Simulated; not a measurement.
# Se4HgSb2, a composed functional: a self-consistent calculation at fixed positions

Program: an electronic-structure code (development build), plane waves with its own PAW datasets. The cell is a known structure type with other elements put in, at an estimated volume. It was generated, and needn't be a real material.

## Input

Lengths are in Å, energies in eV and positions fractional. Keys for the starting density, mixing and convergence are left out.

```yaml
crystal:
  lattice:
    - [0.0, 5.850601, 0.0]
    - [5.850601, 0.0, 0.0]
    - [2.925301, 2.925301, -5.988644]
  atoms:
    - { symbol: Se, position: [0.367, 0.407, 0.726] }
    - { symbol: Se, position: [0.593, 0.093, 0.274] }
    - { symbol: Se, position: [0.907, 0.867, 0.726] }
    - { symbol: Se, position: [0.133, 0.633, 0.274] }
    - { symbol: Hg, position: [0.0, 0.0, 0.0] }
    - { symbol: Sb, position: [0.75, 0.25, 0.5] }
    - { symbol: Sb, position: [0.5, 0.5, 0.0] }
kpoints:
  mp_grid: { grid: [4, 4, 3], shift: [0.0, 0.0, 0.0] }
magnetization:
  spin_polarized: false
scf:
  occupations: { method: fermi_dirac, width: 0.1047 }
  lower_state_search: "off"
hamiltonian:
  pseudopotentials: { kind: paw }
  xc: { exchange: { rpbe: 0.79, slater: 0.21 }, correlation: pbe }
basis:
  ecutwfc: 420
```

## Result

- Free energy: -48430.3184 eV per cell, -6918.6169 eV per atom (its zero depends on the PAW datasets)
- Energy extrapolated to zero smearing: -48430.2958 eV per cell
- Valence electrons: 114
- k-points at the start of the run: 26
- Spin: not polarised

Electrons near each atom are the smooth valence density's integral over a sphere (radii in Å: Se 1.40, Hg 1.40, Sb 1.40). The spheres may overlap, only waves up to 11 Å⁻¹ are summed, and the values aren't ionic charges.

| Atom | Electrons |
|---|---|
| Se 1 | 15.05 |
| Se 2 | 15.05 |
| Se 3 | 15.05 |
| Se 4 | 15.05 |
| Hg 5 | 18.63 |
| Sb 6 | 13.13 |
| Sb 7 | 13.07 |

Long-wave Fourier components of the smooth valence density, as its integral over the cell times exp(-iG·r), in electrons:

| h k l | d, Å | Re | Im |
|---|---|---|---|
| 0 0 1 | 5.989 | 8.86 | 0.00 |
| 0 1 0 | 5.257 | 4.72 | -6.81 |
| 0 1 1 | 5.257 | 4.72 | 6.81 |
| 1 0 0 | 5.257 | 4.72 | 6.81 |
| 1 0 1 | 5.257 | 4.72 | -6.81 |
| 1 -1 0 | 4.137 | 14.5 | 0.00 |
| 1 1 1 | 4.137 | 14.5 | 0.00 |
| 1 -1 1 | 3.404 | 33.2 | 45.7 |
| 1 -1 -1 | 3.404 | 33.2 | -45.7 |
| 1 1 0 | 3.404 | 33.2 | 45.7 |
| 1 1 2 | 3.404 | 33.2 | -45.7 |
| 0 1 -1 | 3.298 | 3.95 | 12.5 |
| 1 0 -1 | 3.298 | 3.95 | -12.5 |
| 0 1 2 | 3.298 | 3.95 | -12.5 |

This state isn't known to be the ground state.
